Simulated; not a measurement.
# Se4Os2, a composed functional: a self-consistent calculation at fixed positions

Program: an electronic-structure code (development build), plane waves with its own PAW datasets. The cell is a known structure type with other elements put in, then strained and with its atoms displaced. It was generated, and needn't be a real material.

## Input

Lengths are in Å, energies in eV and positions fractional. Keys for the starting density, mixing and convergence are left out.

```yaml
crystal:
  lattice:
    - [3.887111, -0.000289, -0.092398]
    - [-0.000289, 3.88256, -0.105349]
    - [-0.188514, -0.214938, 7.632912]
  atoms:
    - { symbol: Se, position: [0.016031, 0.011043, 0.994589] }
    - { symbol: Se, position: [0.489185, 0.515857, 0.992362] }
    - { symbol: Se, position: [0.500051, 0.964772, 0.637069] }
    - { symbol: Se, position: [0.989117, 0.503631, 0.372395] }
    - { symbol: Os, position: [0.486695, 0.966745, 0.25627], spin: 2.0 }
    - { symbol: Os, position: [0.998859, 0.474856, 0.709176], spin: 2.0 }
kpoints:
  mp_grid: { grid: [3, 3, 1], shift: [0, 0, 0] }
magnetization:
  spin_polarized: true
scf:
  occupations: { method: fermi_dirac, width: 0.0141 }
hamiltonian:
  pseudopotentials: { kind: paw }
  xc:
    exchange: hjs_pbesol
    correlation: pbesol
    exx: { coeff: 0.169, omega: 0.213 }
basis:
  ecutwfc: 420
```

## Result

The hybrid ran on the mesh above. Its free energy and density were then corrected to a 5×5×3 mesh, by adding the change that a PBEsol run showed between the two meshes.

- Free energy: -44279.4736 eV per cell, -7379.9123 eV per atom (its zero depends on the PAW datasets)
- Valence electrons: 96
- k-points at the start of the run: 5
- Spin: collinear
- Total spin moment of the cell: about 0.9 μB

Electrons near each atom are the smooth valence density's integral over a sphere (radii in Å: Se 1.40, Os 1.40). The spheres may overlap, only waves up to 11 Å⁻¹ are summed, and the values aren't ionic charges. The spin moments are the program's own, from other spheres that don't overlap.

| Atom | Electrons | Spin moment, μB |
|---|---|---|
| Se 1 | 14.98 | 0.05 |
| Se 2 | 15.00 | 0.05 |
| Se 3 | 14.87 | 0.00 |
| Se 4 | 14.88 | 0.00 |
| Os 5 | 14.50 | -0.17 |
| Os 6 | 14.53 | 0.77 |

Long-wave Fourier components of the smooth valence density, as its integral over the cell times exp(-iG·r), in electrons:

| h k l | d, Å | Re | Im |
|---|---|---|---|
| 0 0 1 | 7.618 | 5.37 | 1.33 |
| 1 0 0 | 3.884 | -0.01 | -2.08 |
| 0 1 0 | 3.878 | -0.38 | 3.96 |
| 0 0 2 | 3.809 | 1.58 | -2.47 |
| 0 1 -1 | 3.536 | 1.00 | 1.95 |
| 1 0 -1 | 3.530 | -2.50 | -5.44 |
| 1 0 1 | 3.394 | -3.01 | 0.15 |
| 0 1 1 | 3.381 | 4.80 | -3.97 |
| 0 1 -2 | 2.796 | -3.23 | 15.2 |
| 1 0 -2 | 2.788 | 2.72 | -16.5 |
| 1 -1 0 | 2.747 | -16.0 | 4.98 |
| 1 1 0 | 2.741 | -15.7 | -8.50 |
| 1 0 2 | 2.656 | 1.66 | 13.9 |
| 0 1 2 | 2.645 | -0.85 | -16.0 |

This state isn't known to be the ground state.
